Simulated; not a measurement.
# MnF3K, a composed functional: a self-consistent calculation at fixed positions

Program: an electronic-structure code (development build), plane waves with its own PAW datasets. The cell is strained, with displaced atoms. It was generated, and needn't be a real material.

## Input

Lengths are in Å, energies in eV and positions fractional. Keys for the starting density, mixing and convergence are left out.

```yaml
crystal:
  lattice:
    - [4.356966, 0.035689, 0.011292]
    - [0.035689, 4.258074, -0.013503]
    - [0.011292, -0.013503, 4.063977]
  atoms:
    - { symbol: Mn, position: [0.460451, 0.505085, 0.507309], spin: 4.5 }
    - { symbol: F, position: [0.054689, 0.52658, 0.597149] }
    - { symbol: F, position: [0.524136, 0.998413, 0.507122] }
    - { symbol: F, position: [0.498956, 0.536252, 0.023243] }
    - { symbol: K, position: [0.992283, 0.019044, 0.028636] }
kpoints:
  mp_grid: { grid: [3, 3, 3], shift: [0, 0, 0] }
magnetization:
  spin_polarized: true
scf:
  occupations: { method: methfessel_paxton, width: 0.023 }
hamiltonian:
  pseudopotentials: { kind: paw }
  xc:
    exchange: pbe
    correlation: pbe
    exx: { coeff: 0.42, omega: 0.335 }
basis:
  ecutwfc: 420
```

## Result

The hybrid ran on the mesh above. Its free energy and density were then corrected to a 4×4×5 mesh, by adding the change that a PBE run showed between the two meshes.

- Free energy: -7867.0650 eV per cell, -1573.4130 eV per atom (its zero depends on the PAW datasets)
- Valence electrons: 45
- k-points at the start of the run: 14
- Spin: collinear
- Total spin moment of the cell: about 5.0 μB

Electrons near each atom are the smooth valence density's integral over a sphere (radii in Å: Mn 1.40, F 0.96, K 1.40). The spheres may overlap, only waves up to 11 Å⁻¹ are summed, and the values aren't ionic charges. The spin moments are the program's own, from other spheres that don't overlap.

| Atom | Electrons | Spin moment, μB |
|---|---|---|
| Mn 1 | 14.55 | 3.91 |
| F 2 | 6.83 | 0.07 |
| F 3 | 6.78 | 0.06 |
| F 4 | 6.81 | 0.06 |
| K 5 | 7.81 | 0.00 |

Long-wave Fourier components of the smooth valence density, as its integral over the cell times exp(-iG·r), in electrons:

| h k l | d, Å | Re | Im |
|---|---|---|---|
| 1 0 0 | 4.356 | -12.0 | -3.90 |
| 0 1 0 | 4.258 | -11.7 | 2.19 |
| 0 0 1 | 4.064 | -10.9 | 2.40 |
| 1 1 0 | 3.071 | 10.3 | 4.23 |
| 1 -1 0 | 3.020 | 9.37 | 6.93 |
| 1 0 1 | 2.980 | 11.8 | 5.68 |
| 1 0 -1 | 2.964 | 9.37 | 1.21 |
| 0 1 -1 | 2.949 | 9.17 | 2.97 |
| 0 1 1 | 2.930 | 8.20 | -3.92 |
| 1 1 -1 | 2.451 | 9.84 | -2.29 |
| 1 1 1 | 2.449 | 6.43 | -9.66 |
| 1 -1 1 | 2.434 | 8.23 | -6.19 |
| 1 -1 -1 | 2.414 | 8.87 | 1.73 |
| 2 0 0 | 2.178 | 22.7 | 0.23 |

This state isn't known to be the ground state.
